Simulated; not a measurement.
# AgNb, HSE06: a self-consistent calculation at fixed positions

Program: an electronic-structure code (development build), plane waves with its own PAW datasets. The cell is a known structure type with other elements put in, then strained and with its atoms displaced. It was generated, and needn't be a real material.

## Input

Lengths are in Å, energies in eV and positions fractional. Keys for the starting density, mixing and convergence are left out.

```yaml
crystal:
  lattice:
    - [2.857434, 0.013188, -0.006703]
    - [0.013188, 2.896205, -0.008124]
    - [-0.009418, -0.011413, 4.101971]
  atoms:
    - { symbol: Ag, position: [0.003689, 0.983794, 0.996336], spin: 0.0 }
    - { symbol: Nb, position: [0.541345, 0.489375, 0.495666], spin: 1.0 }
kpoints:
  mp_grid: { grid: [6, 6, 5], shift: [0, 0, 0] }
magnetization:
  spin_polarized: true
scf:
  occupations: { method: gaussian, width: 0.0599 }
hamiltonian:
  pseudopotentials: { kind: paw }
  xc: hse06
basis:
  ecutwfc: 420
```

## Result

- Free energy: -12147.2704 eV per cell, -6073.6352 eV per atom (its zero depends on the PAW datasets)
- Energy extrapolated to zero smearing: -12147.2695 eV per cell
- Valence electrons: 32
- k-points at the start of the run: 92
- Spin: collinear, with every site's spin moment under 0.01 μB

Electrons near each atom are the smooth valence density's integral over a sphere (radii in Å: Ag 1.40, Nb 1.40). The spheres may overlap, only waves up to 11 Å⁻¹ are summed, and the values aren't ionic charges.

| Atom | Electrons |
|---|---|
| Ag 1 | 18.40 |
| Nb 2 | 11.33 |

Long-wave Fourier components of the smooth valence density, as its integral over the cell times exp(-iG·r), in electrons:

| h k l | d, Å | Re | Im |
|---|---|---|---|
| 0 0 1 | 4.102 | 6.08 | 0.10 |
| 0 1 0 | 2.896 | 5.86 | 0.83 |
| 1 0 0 | 2.857 | 6.09 | 1.35 |
| 0 1 -1 | 2.372 | 15.1 | 1.00 |
| 0 1 1 | 2.360 | 14.9 | 1.73 |
| 1 0 -1 | 2.350 | 14.8 | -1.84 |
| 1 0 1 | 2.340 | 14.8 | -1.11 |
| 0 0 2 | 2.051 | 12.7 | 0.62 |
| 1 1 0 | 2.043 | 12.2 | -0.04 |
| 1 -1 0 | 2.025 | 11.8 | -2.22 |
| 1 1 -1 | 1.834 | 4.34 | 1.07 |
| 1 1 1 | 1.824 | 4.25 | 1.23 |
| 1 -1 1 | 1.816 | 4.33 | 0.14 |
| 1 -1 -1 | 1.815 | 4.33 | -0.04 |

This state isn't known to be the ground state.
